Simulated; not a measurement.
# YPd2In, HSE06: a self-consistent calculation at fixed positions

Program: an electronic-structure code (development build), plane waves with its own PAW datasets. The cell is a known structure type with other elements put in, at an estimated volume. It was generated, and needn't be a real material.

## Input

Lengths are in Å, energies in eV and positions fractional. Keys for the starting density, mixing and convergence are left out.

```yaml
crystal:
  lattice:
    - [0.0, 3.353893, 3.353893]
    - [3.353893, 0.0, 3.353893]
    - [3.353893, 3.353893, 0.0]
  atoms:
    - { symbol: "Y", position: [0.5, 0.5, 0.5], spin: 0.0 }
    - { symbol: Pd, position: [0.25, 0.25, 0.25], spin: 1.0 }
    - { symbol: Pd, position: [0.75, 0.75, 0.75], spin: 1.0 }
    - { symbol: In, position: [0.0, 0.0, 0.0], spin: 0.0 }
kpoints:
  mp_grid: { grid: [3, 3, 3], shift: [0, 0, 0] }
magnetization:
  spin_polarized: true
scf:
  occupations: { method: fermi_dirac }
hamiltonian:
  pseudopotentials: { kind: paw }
  xc: hse06
basis:
  ecutwfc: 420
```

## Result

The hybrid ran on the mesh above. Its free energy and density were then corrected to a 5×5×5 mesh, by adding the change that a PBE run showed between the two meshes.

- Free energy: -23407.2443 eV per cell, -5851.8111 eV per atom (its zero depends on the PAW datasets)
- Valence electrons: 60
- k-points at the start of the run: 4
- Spin: collinear, with every site's spin moment under 0.01 μB

Electrons near each atom are the smooth valence density's integral over a sphere (radii in Å: Y 1.40, Pd 1.40, In 1.40). The spheres may overlap, only waves up to 11 Å⁻¹ are summed, and the values aren't ionic charges.

| Atom | Electrons |
|---|---|
| Y 1 | 8.90 |
| Pd 2 | 17.38 |
| Pd 3 | 17.38 |
| In 4 | 11.55 |

Long-wave Fourier components of the smooth valence density, as its integral over the cell times exp(-iG·r), in electrons:

| h k l | d, Å | Re | Im |
|---|---|---|---|
| 0 0 1 | 3.873 | 2.45 | 0.00 |
| 0 1 0 | 3.873 | 2.45 | 0.00 |
| 1 0 0 | 3.873 | 2.45 | 0.00 |
| 1 1 1 | 3.873 | 2.45 | 0.00 |
| 0 1 1 | 3.354 | -11.2 | 0.00 |
| 1 0 1 | 3.354 | -11.2 | 0.00 |
| 1 1 0 | 3.354 | -11.2 | 0.00 |
| 0 1 -1 | 2.372 | 28.3 | 0.00 |
| 1 0 -1 | 2.372 | 28.3 | 0.00 |
| 1 1 2 | 2.372 | 28.3 | 0.00 |
| 1 2 1 | 2.372 | 28.3 | 0.00 |
| 1 -1 0 | 2.372 | 28.3 | 0.00 |
| 2 1 1 | 2.372 | 28.3 | 0.00 |
| 0 1 2 | 2.022 | 1.92 | 0.00 |

This state isn't known to be the ground state.
